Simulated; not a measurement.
# B2Tm, r2SCAN: a self-consistent calculation at fixed positions

Program: an electronic-structure code (development build), plane waves with its own PAW datasets. The cell is a known structure type with other elements put in, at an estimated volume. It was generated, and needn't be a real material.

## Input

Lengths are in Å, energies in eV and positions fractional. Keys for the starting density, mixing and convergence are left out.

```yaml
crystal:
  lattice:
    - [3.289561, 0.0, 0.0]
    - [-1.64478, 2.848847, 0.0]
    - [0.0, 0.0, 3.560775]
  atoms:
    - { symbol: B, position: [0.3333, 0.6667, 0.5] }
    - { symbol: B, position: [0.6666, 0.3333, 0.5] }
    - { symbol: Tm, position: [0.0, 0.0, 0.0] }
kpoints:
  mp_grid: { grid: [6, 6, 5], shift: [0.0, 0.0, 0.0] }
magnetization:
  spin_polarized: false
scf:
  occupations: { method: cold, width: 0.0135 }
hamiltonian:
  pseudopotentials: { kind: paw }
  xc: r2scan
basis:
  ecutwfc: 500
```

## Result

- Free energy: -13236.2399 eV per cell, -4412.0800 eV per atom (its zero depends on the PAW datasets)
- Energy extrapolated to zero smearing: -13236.2399 eV per cell
- Valence electrons: 29
- k-points at the start of the run: 92 (the crystal's symmetry wasn't imposed)
- Spin: not polarised

Electrons near each atom are the smooth valence density's integral over a sphere (radii in Å: B 1.15, Tm 1.40). The spheres may overlap, only waves up to 11 Å⁻¹ are summed, and the values aren't ionic charges.

| Atom | Electrons |
|---|---|
| B 1 | 2.98 |
| B 2 | 2.98 |
| Tm 3 | 21.22 |

Long-wave Fourier components of the smooth valence density, as its integral over the cell times exp(-iG·r), in electrons:

| h k l | d, Å | Re | Im |
|---|---|---|---|
| 0 0 1 | 3.561 | 13.7 | 0.00 |
| 0 1 0 | 2.849 | 13.9 | 0.00 |
| 1 0 0 | 2.849 | 13.9 | 0.00 |
| 1 -1 0 | 2.849 | 13.9 | 0.00 |
| 0 1 1 | 2.224 | 13.5 | 0.00 |
| 0 1 -1 | 2.224 | 13.5 | 0.00 |
| 1 0 1 | 2.224 | 13.5 | 0.00 |
| 1 0 -1 | 2.224 | 13.5 | 0.00 |
| 1 -1 1 | 2.224 | 13.5 | 0.00 |
| 1 -1 -1 | 2.224 | 13.5 | 0.00 |
| 0 0 2 | 1.780 | 10.6 | 0.00 |
| 1 1 0 | 1.645 | 9.42 | 0.00 |
| 1 -2 0 | 1.645 | 9.42 | 0.00 |
| 2 -1 0 | 1.645 | 9.42 | 0.00 |

This state isn't known to be the ground state.
